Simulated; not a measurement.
# N4Sb2Th4, a composed functional: a self-consistent calculation at fixed positions

Program: an electronic-structure code (development build), plane waves with its own PAW datasets. The cell is strained, with displaced atoms. It was generated, and needn't be a real material.

## Input

Lengths are in Å, energies in eV and positions fractional. Keys for the starting density, mixing and convergence are left out.

```yaml
crystal:
  lattice:
    - [0.025401, 8.112119, -0.048405]
    - [4.084035, 0.0127, -0.016279]
    - [2.075647, 2.074937, -6.848319]
  atoms:
    - { symbol: "N", position: [0.159587, 0.783169, 0.468226] }
    - { symbol: "N", position: [0.610625, 0.732174, 0.517999] }
    - { symbol: "N", position: [0.391253, 0.266553, 0.481192] }
    - { symbol: "N", position: [0.858801, 0.285126, 0.493206] }
    - { symbol: Sb, position: [0.985258, 0.958231, 0.99208] }
    - { symbol: Sb, position: [0.493852, 0.998981, 0.990771] }
    - { symbol: Th, position: [0.170955, 0.366593, 0.317092] }
    - { symbol: Th, position: [0.668238, 0.349825, 0.291908] }
    - { symbol: Th, position: [0.308171, 0.643471, 0.701919] }
    - { symbol: Th, position: [0.809812, 0.663898, 0.696571] }
kpoints:
  mp_grid: { grid: [3, 5, 3], shift: [0.5, 0.5, 0.5] }
magnetization:
  spin_polarized: false
scf:
  occupations: { method: fermi_dirac }
  lower_state_search: "off"
hamiltonian:
  pseudopotentials: { kind: paw }
  xc: { exchange: r2scan, correlation: pbe }
basis:
  ecutwfc: 500
```

## Result

- Free energy: -67521.5970 eV per cell, -6752.1597 eV per atom (its zero depends on the PAW datasets)
- Energy extrapolated to zero smearing: -67521.4849 eV per cell
- Valence electrons: 98
- k-points at the start of the run: 23
- Spin: not polarised

Electrons near each atom are the smooth valence density's integral over a sphere (radii in Å: N 1.02, Sb 1.40, Th 1.40). The spheres may overlap, only waves up to 11 Å⁻¹ are summed, and the values aren't ionic charges.

| Atom | Electrons |
|---|---|
| N 1 | 4.98 |
| N 2 | 4.85 |
| N 3 | 4.91 |
| N 4 | 4.88 |
| Sb 5 | 13.18 |
| Sb 6 | 13.16 |
| Th 7 | 8.62 |
| Th 8 | 8.55 |
| Th 9 | 8.52 |
| Th 10 | 8.50 |

Long-wave Fourier components of the smooth valence density, as its integral over the cell times exp(-iG·r), in electrons:

| h k l | d, Å | Re | Im |
|---|---|---|---|
| 1 0 0 | 7.751 | -1.93 | 0.33 |
| 0 0 1 | 6.828 | -4.50 | 0.42 |
| 1 0 1 | 6.092 | 0.09 | 1.48 |
| 1 0 -1 | 4.506 | 2.03 | 1.95 |
| 0 1 1 | 3.921 | 8.71 | 4.60 |
| 0 1 0 | 3.904 | 6.40 | 3.40 |
| 2 0 1 | 3.901 | 10.7 | 2.51 |
| 2 0 0 | 3.875 | 5.74 | 1.10 |
| 1 1 1 | 3.630 | -0.87 | 2.91 |
| 1 -1 0 | 3.606 | -0.82 | -2.64 |
| 1 0 2 | 3.532 | 2.68 | 1.23 |
| 0 0 2 | 3.414 | 19.5 | 4.35 |
| 1 -1 -1 | 3.381 | 1.63 | -3.15 |
| 1 1 0 | 3.379 | 1.15 | 2.54 |

This state isn't known to be the ground state.
